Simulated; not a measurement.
# Nb4Hf6Ga6, r2SCAN: a self-consistent calculation at fixed positions

Program: an electronic-structure code (development build), plane waves with its own PAW datasets. The cell is disordered. It was generated, and needn't be a real material.

## Input

Lengths are in Å, energies in eV and positions fractional. Keys for the starting density, mixing and convergence are left out.

```yaml
crystal:
  lattice:
    - [5.832148, -0.089323, -0.062801]
    - [0.327454, 7.984434, 0.702272]
    - [-0.172164, 0.44434, 6.660252]
  atoms:
    - { symbol: Nb, position: [0.075428, 0.749544, 0.339366] }
    - { symbol: Nb, position: [0.713552, 0.969895, 0.67804] }
    - { symbol: Nb, position: [0.598816, 0.098632, 0.05632] }
    - { symbol: Nb, position: [0.255121, 0.559499, 0.847052] }
    - { symbol: Hf, position: [0.691734, 0.44468, 0.010786] }
    - { symbol: Hf, position: [0.643777, 0.281454, 0.409264] }
    - { symbol: Hf, position: [0.842857, 0.531242, 0.612498] }
    - { symbol: Hf, position: [0.059879, 0.00405, 0.993974] }
    - { symbol: Hf, position: [0.303623, 0.239724, 0.717387] }
    - { symbol: Hf, position: [0.287976, 0.049735, 0.378606] }
    - { symbol: Ga, position: [0.165372, 0.29184, 0.07994] }
    - { symbol: Ga, position: [0.642937, 0.80785, 0.266706] }
    - { symbol: Ga, position: [0.472399, 0.731854, 0.570293] }
    - { symbol: Ga, position: [0.128714, 0.853582, 0.683228] }
    - { symbol: Ga, position: [0.299305, 0.504721, 0.238592] }
    - { symbol: Ga, position: [0.923327, 0.707996, 0.987194] }
kpoints:
  mp_grid: { grid: [3, 3, 3], shift: [0.5, 0.5, 0.5] }
magnetization:
  spin_polarized: false
scf:
  occupations: { method: gaussian, width: 0.0515 }
  lower_state_search: "off"
hamiltonian:
  pseudopotentials: { kind: paw }
  xc: r2scan
basis:
  ecutwfc: 500
```

## Result

- Free energy: -135384.7595 eV per cell, -8461.5475 eV per atom (its zero depends on the PAW datasets)
- Energy extrapolated to zero smearing: -135384.7513 eV per cell
- Valence electrons: 286
- k-points at the start of the run: 14
- Spin: not polarised

Electrons near each atom are the smooth valence density's integral over a sphere (radii in Å: Nb 1.40, Hf 1.40, Ga 1.40). The spheres may overlap, only waves up to 11 Å⁻¹ are summed, and the values aren't ionic charges.

| Atom | Electrons |
|---|---|
| Nb 1 | 11.73 |
| Nb 2 | 11.33 |
| Nb 3 | 11.50 |
| Nb 4 | 11.74 |
| Hf 5 | 24.21 |
| Hf 6 | 24.21 |
| Hf 7 | 24.13 |
| Hf 8 | 24.35 |
| Hf 9 | 24.12 |
| Hf 10 | 24.30 |
| Ga 11 | 12.63 |
| Ga 12 | 12.31 |
| Ga 13 | 12.69 |
| Ga 14 | 12.78 |
| Ga 15 | 12.41 |
| Ga 16 | 12.65 |

Long-wave Fourier components of the smooth valence density, as its integral over the cell times exp(-iG·r), in electrons:

| h k l | d, Å | Re | Im |
|---|---|---|---|
| 0 1 0 | 7.924 | -0.55 | -14.7 |
| 0 0 1 | 6.593 | -0.14 | 2.08 |
| 1 0 0 | 5.826 | -1.46 | -9.84 |
| 0 1 1 | 5.501 | -9.03 | -17.7 |
| 1 1 0 | 4.764 | -3.69 | -4.01 |
| 0 1 -1 | 4.724 | 0.22 | 3.35 |
| 1 -1 0 | 4.627 | 18.4 | -67.9 |
| 1 0 -1 | 4.459 | 26.6 | -14.7 |
| 1 0 1 | 4.278 | 32.9 | 17.7 |
| 1 -1 -1 | 4.027 | 30.3 | 1.87 |
| 1 1 1 | 3.973 | 16.5 | -1.54 |
| 0 2 0 | 3.962 | 12.6 | 0.31 |
| 1 1 -1 | 3.759 | 16.1 | 22.5 |
| 0 2 1 | 3.653 | 35.2 | 8.11 |

This state isn't known to be the ground state.
